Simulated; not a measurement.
# Sc4Au3Hg, r2SCAN: a self-consistent calculation at fixed positions

Program: an electronic-structure code (development build), plane waves with its own PAW datasets. The cell is a crystal's, with a point defect. It was generated, and needn't be a real material.

## Input

Lengths are in Å, energies in eV and positions fractional. Keys for the starting density, mixing and convergence are left out.

```yaml
crystal:
  lattice:
    - [3.52194, 3.449805, -3.566263]
    - [-3.55055, 3.530452, 3.6183]
    - [3.528999, 0.011714, 3.585035]
  atoms:
    - { symbol: Sc, position: [0.32192, 0.312358, 0.523187] }
    - { symbol: Sc, position: [0.71287, 0.721493, 0.426622] }
    - { symbol: Sc, position: [0.497219, 0.072449, 0.896115] }
    - { symbol: Sc, position: [0.049482, 0.491694, 0.947829] }
    - { symbol: Au, position: [0.994571, 0.006444, 0.960626] }
    - { symbol: Au, position: [0.557518, 0.510756, 0.968605] }
    - { symbol: Au, position: [0.747787, 0.251197, 0.505991] }
    - { symbol: Hg, position: [0.174924, 0.761864, 0.518328] }
kpoints:
  mp_grid: { grid: [3, 3, 4], shift: [0.0, 0.0, 0.0] }
magnetization:
  spin_polarized: false
scf:
  occupations: { method: fermi_dirac, width: 0.1129 }
  lower_state_search: "off"
hamiltonian:
  pseudopotentials: { kind: paw }
  xc: r2scan
basis:
  ecutwfc: 500
```

## Result

- Free energy: -61884.1335 eV per cell, -7735.5167 eV per atom (its zero depends on the PAW datasets)
- Energy extrapolated to zero smearing: -61884.0103 eV per cell
- Valence electrons: 121
- k-points at the start of the run: 19
- Spin: not polarised

Electrons near each atom are the smooth valence density's integral over a sphere (radii in Å: Sc 1.40, Au 1.40, Hg 1.40). The spheres may overlap, only waves up to 11 Å⁻¹ are summed, and the values aren't ionic charges.

| Atom | Electrons |
|---|---|
| Sc 1 | 9.52 |
| Sc 2 | 9.45 |
| Sc 3 | 9.59 |
| Sc 4 | 9.38 |
| Au 5 | 17.80 |
| Au 6 | 18.00 |
| Au 7 | 17.94 |
| Hg 8 | 18.75 |

Long-wave Fourier components of the smooth valence density, as its integral over the cell times exp(-iG·r), in electrons:

| h k l | d, Å | Re | Im |
|---|---|---|---|
| 0 1 0 | 5.782 | -4.81 | -2.72 |
| 1 0 0 | 5.695 | 2.20 | 5.16 |
| 1 -1 0 | 5.040 | 2.43 | -13.4 |
| 0 0 1 | 5.030 | -2.79 | 15.0 |
| 0 1 1 | 3.819 | 6.45 | -0.41 |
| 1 0 -1 | 3.780 | -5.05 | 2.65 |
| 0 1 -1 | 3.771 | -4.04 | -5.69 |
| 1 0 1 | 3.760 | 4.80 | 1.94 |
| 1 -1 -1 | 3.588 | 23.6 | 9.07 |
| 1 -1 1 | 3.533 | 28.9 | 0.38 |
| 1 1 0 | 3.490 | 27.2 | 7.22 |
| 1 -2 0 | 3.046 | -7.63 | -5.42 |
| 2 -1 0 | 3.008 | -12.0 | 10.7 |
| 0 2 0 | 2.891 | -0.97 | -2.64 |

This state isn't known to be the ground state.
